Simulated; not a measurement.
# Dy2Rh2In8, PBE: a self-consistent calculation at fixed positions

Program: an electronic-structure code (development build), plane waves with its own PAW datasets. The cell is a known structure type with other elements put in, then strained and with its atoms displaced. It was generated, and needn't be a real material.

## Input

Lengths are in Å, energies in eV and positions fractional. Keys for the starting density, mixing and convergence are left out.

```yaml
crystal:
  lattice:
    - [-0.046537, 6.928284, 0.006982]
    - [6.923922, -0.046537, 0.021851]
    - [3.419844, 3.43485, -5.972378]
  atoms:
    - { symbol: Dy, position: [0.000292, 0.992809, 0.010188] }
    - { symbol: Dy, position: [0.510928, 0.524324, 0.002525] }
    - { symbol: Rh, position: [0.255994, 0.274927, 0.47701] }
    - { symbol: Rh, position: [0.733709, 0.720853, 0.50348] }
    - { symbol: In, position: [0.672229, 0.539577, 0.256542] }
    - { symbol: In, position: [0.492975, 0.009351, 0.292249] }
    - { symbol: In, position: [0.012611, 0.201973, 0.249578] }
    - { symbol: In, position: [0.214381, 0.705083, 0.263252] }
    - { symbol: In, position: [0.805068, 0.292943, 0.717441] }
    - { symbol: In, position: [0.968979, 0.809653, 0.724286] }
    - { symbol: In, position: [0.487867, 0.004169, 0.714174] }
    - { symbol: In, position: [0.302425, 0.482044, 0.722639] }
kpoints:
  mp_grid: { grid: [3, 3, 3], shift: [0.5, 0.5, 0.0] }
magnetization:
  spin_polarized: false
scf:
  occupations: { method: fermi_dirac }
  lower_state_search: "off"
hamiltonian:
  pseudopotentials: { kind: paw }
  xc: pbe
basis:
  ecutwfc: 420
```

## Result

- Free energy: -78794.3665 eV per cell, -6566.1972 eV per atom (its zero depends on the PAW datasets)
- Energy extrapolated to zero smearing: -78793.5341 eV per cell
- Valence electrons: 178
- k-points at the start of the run: 14
- Spin: not polarised

Electrons near each atom are the smooth valence density's integral over a sphere (radii in Å: Dy 1.40, Rh 1.40, In 1.40). The spheres may overlap, only waves up to 11 Å⁻¹ are summed, and the values aren't ionic charges.

| Atom | Electrons |
|---|---|
| Dy 1 | 18.03 |
| Dy 2 | 18.09 |
| Rh 3 | 16.21 |
| Rh 4 | 16.15 |
| In 5 | 11.60 |
| In 6 | 11.43 |
| In 7 | 11.44 |
| In 8 | 11.52 |
| In 9 | 11.45 |
| In 10 | 11.46 |
| In 11 | 11.44 |
| In 12 | 11.48 |

Long-wave Fourier components of the smooth valence density, as its integral over the cell times exp(-iG·r), in electrons:

| h k l | d, Å | Re | Im |
|---|---|---|---|
| 0 1 0 | 6.010 | -3.24 | 3.62 |
| 1 0 0 | 6.002 | -4.85 | -0.03 |
| 1 0 1 | 5.991 | -0.38 | 2.94 |
| 0 0 1 | 5.987 | -7.86 | -3.63 |
| 0 1 1 | 5.977 | 3.95 | 3.63 |
| 1 -1 0 | 4.930 | 40.7 | 3.00 |
| 1 1 1 | 4.864 | 33.4 | -4.87 |
| 1 -1 1 | 3.812 | 10.5 | -2.98 |
| 1 -1 -1 | 3.800 | 8.04 | 3.93 |
| 1 1 0 | 3.786 | 9.13 | -4.75 |
| 1 1 2 | 3.764 | 0.97 | -10.9 |
| 0 1 -1 | 3.467 | 0.88 | 2.39 |
| 2 0 1 | 3.464 | 23.2 | -3.74 |
| 0 2 1 | 3.462 | 21.7 | -1.63 |

This state isn't known to be the ground state.
